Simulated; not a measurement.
# CoI2, PBE: a self-consistent calculation at fixed positions

Program: an electronic-structure code (development build), plane waves with its own PAW datasets. The cell is a known structure type with other elements put in, then strained and with its atoms displaced. It was generated, and needn't be a real material.

## Input

Lengths are in Å, energies in eV and positions fractional. Keys for the starting density, mixing and convergence are left out.

```yaml
crystal:
  lattice:
    - [1.930881, 3.390124, 0.002808]
    - [-1.979693, 3.418306, 0.017459]
    - [-0.024478, 0.01955, 6.584629]
  atoms:
    - { symbol: Co, position: [0.991377, 0.009715, 0.003005] }
    - { symbol: I, position: [0.353756, 0.29573, 0.252091] }
    - { symbol: I, position: [0.647812, 0.6694, 0.763588] }
kpoints:
  mp_grid: { grid: [5, 5, 3], shift: [0.0, 0.0, 0.5] }
magnetization:
  spin_polarized: false
scf:
  occupations: { method: fermi_dirac }
  lower_state_search: "off"
hamiltonian:
  pseudopotentials: { kind: paw }
  xc: pbe
basis:
  ecutwfc: 420
```

## Result

- Free energy: -20151.6078 eV per cell, -6717.2026 eV per atom (its zero depends on the PAW datasets)
- Energy extrapolated to zero smearing: -20151.5353 eV per cell
- Valence electrons: 51
- k-points at the start of the run: 38
- Spin: not polarised

Electrons near each atom are the smooth valence density's integral over a sphere (radii in Å: Co 1.39, I 1.40). The spheres may overlap, only waves up to 11 Å⁻¹ are summed, and the values aren't ionic charges.

| Atom | Electrons |
|---|---|
| Co 1 | 16.26 |
| I 2 | 15.06 |
| I 3 | 15.06 |

Long-wave Fourier components of the smooth valence density, as the integral over the cell of the density times exp(-iG·r), in electrons:

| h k l | d, Å | Re | Im |
|---|---|---|---|
| 0 0 1 | 6.584 | 16.9 | -0.36 |
| 0 1 0 | 3.412 | 4.74 | -1.76 |
| 1 1 0 | 3.404 | 2.18 | -1.26 |
| 1 0 0 | 3.370 | -0.09 | 0.79 |
| 0 0 2 | 3.292 | -8.44 | 1.64 |
| 0 1 1 | 3.041 | -6.45 | -2.18 |
| 1 1 1 | 3.031 | 29.8 | 0.62 |
| 0 1 -1 | 3.018 | 30.7 | 2.35 |
| 1 1 -1 | 3.017 | -5.07 | -2.61 |
| 1 0 -1 | 3.004 | 28.2 | 1.61 |
| 1 0 1 | 2.996 | -3.93 | 1.35 |
| 0 1 2 | 2.380 | 16.0 | -1.03 |
| 1 1 2 | 2.373 | 19.9 | -0.44 |
| 1 1 -2 | 2.360 | 17.7 | 1.72 |

This state isn't known to be the ground state. Spin polarisation was switched off, and a magnetic state may lie much lower.
